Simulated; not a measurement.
# Cu2Se4, a composed functional: a self-consistent calculation at fixed positions

Program: an electronic-structure code (development build), plane waves with its own PAW datasets. The cell is strained, with displaced atoms. It was generated, and needn't be a real material.

## Input

Lengths are in Å, energies in eV and positions fractional. Keys for the starting density, mixing and convergence are left out.

```yaml
crystal:
  lattice:
    - [5.037159, -0.003876, -0.00387]
    - [-0.004788, 6.226188, -0.009546]
    - [-0.002892, -0.005775, 3.766449]
  atoms:
    - { symbol: Cu, position: [0.999839, 0.004293, 0.999018], spin: 1.0 }
    - { symbol: Cu, position: [0.492066, 0.499367, 0.508627], spin: 1.0 }
    - { symbol: Se, position: [0.181144, 0.384062, 0.010873] }
    - { symbol: Se, position: [0.830486, 0.618783, 0.019688] }
    - { symbol: Se, position: [0.679063, 0.112743, 0.483154] }
    - { symbol: Se, position: [0.323223, 0.922953, 0.516075] }
kpoints:
  mp_grid: { grid: [2, 2, 3], shift: [0, 0, 0] }
magnetization:
  spin_polarized: true
scf:
  occupations: { method: fermi_dirac }
hamiltonian:
  pseudopotentials: { kind: paw }
  xc:
    exchange: pbe
    correlation: pbe
    exx: { coeff: 0.406, omega: 0.176 }
basis:
  ecutwfc: 420
```

## Result

The hybrid ran on the mesh above. Its free energy and density were then corrected to a 4×3×5 mesh, by adding the change that a PBE run showed between the two meshes.

- Free energy: -35133.4846 eV per cell, -5855.5808 eV per atom (its zero depends on the PAW datasets)
- Valence electrons: 102
- k-points at the start of the run: 8
- Spin: collinear, with every site's spin moment under 0.01 μB

Electrons near each atom are the smooth valence density's integral over a sphere (radii in Å: Cu 1.40, Se 1.40). The spheres may overlap, only waves up to 11 Å⁻¹ are summed, and the values aren't ionic charges.

| Atom | Electrons |
|---|---|
| Cu 1 | 18.61 |
| Cu 2 | 18.45 |
| Se 3 | 15.07 |
| Se 4 | 15.06 |
| Se 5 | 15.23 |
| Se 6 | 15.22 |

Long-wave Fourier components of the smooth valence density, as its integral over the cell times exp(-iG·r), in electrons:

| h k l | d, Å | Re | Im |
|---|---|---|---|
| 0 1 0 | 6.226 | 2.30 | -3.01 |
| 1 0 0 | 5.037 | 0.43 | -1.20 |
| 1 -1 0 | 3.919 | 17.3 | -1.28 |
| 1 1 0 | 3.913 | 12.4 | 1.07 |
| 0 0 1 | 3.766 | 0.03 | -1.44 |
| 0 1 -1 | 3.227 | -4.10 | 0.86 |
| 0 1 1 | 3.218 | -5.78 | 2.80 |
| 0 2 0 | 3.113 | 39.8 | -2.53 |
| 1 0 -1 | 3.019 | 46.0 | 1.93 |
| 1 0 1 | 3.014 | 51.0 | -1.38 |
| 1 1 -1 | 2.718 | -23.4 | -2.30 |
| 1 -1 1 | 2.717 | 23.1 | 1.98 |
| 1 -1 -1 | 2.715 | 22.2 | 1.00 |
| 1 1 1 | 2.709 | -19.5 | 2.48 |

This state isn't known to be the ground state.
